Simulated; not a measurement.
# Ge2Lu2Cu2, r2SCAN with spin-orbit coupling: a self-consistent calculation at fixed positions

Program: an electronic-structure code (development build), plane waves with its own PAW datasets. The cell is a known structure type with other elements put in, at an estimated volume. It was generated, and needn't be a real material.

## Input

Lengths are in Å, energies in eV and positions fractional. Keys for the starting density, mixing and convergence are left out.

```yaml
crystal:
  lattice:
    - [4.235798, 0.0, 0.0]
    - [-2.117899, 3.668311, 0.0]
    - [0.0, 0.0, 6.609124]
  atoms:
    - { symbol: Ge, position: [0.3333, 0.6667, 0.279] }
    - { symbol: Ge, position: [0.6666, 0.3333, 0.779] }
    - { symbol: Lu, position: [0.0, 0.0, 0.0] }
    - { symbol: Lu, position: [0.0, 0.0, 0.5] }
    - { symbol: Cu, position: [0.3333, 0.6667, 0.685] }
    - { symbol: Cu, position: [0.6666, 0.3333, 0.185] }
kpoints:
  mp_grid: { grid: [5, 5, 3], shift: [0.0, 0.0, 0.0] }
magnetization:
  noncollinear: true
  spin_orbit: true
scf:
  occupations: { method: fermi_dirac }
hamiltonian:
  pseudopotentials: { kind: paw_fr }
  xc: r2scan
basis:
  ecutwfc: 500
```

## Result

- Free energy: -51301.3977 eV per cell, -8550.2330 eV per atom (its zero depends on the PAW datasets)
- Energy extrapolated to zero smearing: -51301.3854 eV per cell
- Valence electrons: 116
- k-points at the start of the run: 24
- Spin: spinor wavefunctions, with every site's spin moment under 0.01 μB

Electrons near each atom are the smooth valence density's integral over a sphere (radii in Å: Ge 1.40, Lu 1.40, Cu 1.40). The spheres may overlap, only waves up to 11 Å⁻¹ are summed, and the values aren't ionic charges.

| Atom | Electrons |
|---|---|
| Ge 1 | 13.32 |
| Ge 2 | 13.32 |
| Lu 3 | 22.99 |
| Lu 4 | 22.99 |
| Cu 5 | 18.89 |
| Cu 6 | 18.89 |

Long-wave Fourier components of the smooth valence density, as the integral over the cell of the density times exp(-iG·r), in electrons:

| h k l | d, Å | Re | Im |
|---|---|---|---|
| 0 1 0 | 3.668 | 11.5 | 0.00 |
| 1 0 0 | 3.668 | 11.5 | -0.01 |
| 1 -1 0 | 3.668 | 11.5 | -0.01 |
| 0 0 2 | 3.305 | -3.76 | -14.9 |
| 0 1 1 | 3.207 | -6.68 | -13.6 |
| 0 1 -1 | 3.207 | 6.68 | -13.6 |
| 1 0 1 | 3.207 | 6.67 | 13.6 |
| 1 0 -1 | 3.207 | -6.68 | 13.6 |
| 1 -1 1 | 3.207 | -6.67 | -13.6 |
| 1 -1 -1 | 3.207 | 6.68 | -13.6 |
| 0 1 2 | 2.455 | 47.0 | 6.49 |
| 0 1 -2 | 2.455 | 47.0 | -6.49 |
| 1 0 2 | 2.455 | 47.0 | 6.51 |
| 1 0 -2 | 2.455 | 47.0 | -6.49 |

This state isn't known to be the ground state.
